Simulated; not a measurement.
# TeO2La2, PBEsol with spin-orbit coupling: a self-consistent calculation at fixed positions

Program: an electronic-structure code (development build), plane waves with its own PAW datasets. The cell is strained, with displaced atoms. It was generated, and needn't be a real material.

## Input

Lengths are in Å, energies in eV and positions fractional. Keys for the starting density, mixing and convergence are left out.

```yaml
crystal:
  lattice:
    - [0.062476, 4.108674, 0.040281]
    - [4.124526, 0.062476, -0.011433]
    - [2.111658, 2.021603, -6.694599]
  atoms:
    - { symbol: Te, position: [0.001515, 0.97017, 0.003693] }
    - { symbol: O, position: [0.274475, 0.73308, 0.488553] }
    - { symbol: O, position: [0.784501, 0.239461, 0.494053] }
    - { symbol: La, position: [0.36674, 0.380854, 0.331716] }
    - { symbol: La, position: [0.691246, 0.616609, 0.66778] }
kpoints:
  mp_grid: { grid: [5, 5, 3], shift: [0.0, 0.0, 0.0] }
magnetization:
  noncollinear: true
  spin_orbit: true
scf:
  occupations: { method: fermi_dirac }
hamiltonian:
  pseudopotentials: { kind: paw_fr }
  xc: pbesol
basis:
  ecutwfc: 420
```

## Result

- Free energy: -20368.2585 eV per cell, -4073.6517 eV per atom (its zero depends on the PAW datasets)
- Energy extrapolated to zero smearing: -20368.2584 eV per cell
- Valence electrons: 50
- k-points at the start of the run: 38
- Spin: spinor wavefunctions, with every site's spin moment under 0.01 μB

Electrons near each atom are the smooth valence density's integral over a sphere (radii in Å: Te 1.40, O 0.95, La 1.40). The spheres may overlap, only waves up to 11 Å⁻¹ are summed, and the values aren't ionic charges.

| Atom | Electrons |
|---|---|
| Te 1 | 14.16 |
| O 2 | 5.75 |
| O 3 | 5.71 |
| La 4 | 8.45 |
| La 5 | 8.28 |

Long-wave Fourier components of the smooth valence density, as the integral over the cell of the density times exp(-iG·r), in electrons:

| h k l | d, Å | Re | Im |
|---|---|---|---|
| 0 0 1 | 6.708 | -5.71 | -1.00 |
| 1 0 0 | 3.948 | 5.90 | 0.93 |
| 0 1 1 | 3.948 | 9.23 | 1.99 |
| 0 1 0 | 3.935 | 2.54 | 2.04 |
| 1 0 1 | 3.906 | 5.52 | 0.73 |
| 0 0 2 | 3.354 | 15.0 | 0.59 |
| 1 0 -1 | 3.054 | 17.7 | -1.38 |
| 0 1 2 | 3.040 | 16.9 | 1.33 |
| 0 1 -1 | 3.022 | 17.1 | 2.03 |
| 1 0 2 | 2.996 | 18.0 | -2.00 |
| 1 1 1 | 2.955 | 7.51 | 0.53 |
| 1 -1 0 | 2.866 | 7.37 | -0.74 |
| 1 1 0 | 2.714 | 15.5 | 0.91 |
| 1 1 2 | 2.695 | 11.8 | 2.02 |

This state isn't known to be the ground state.
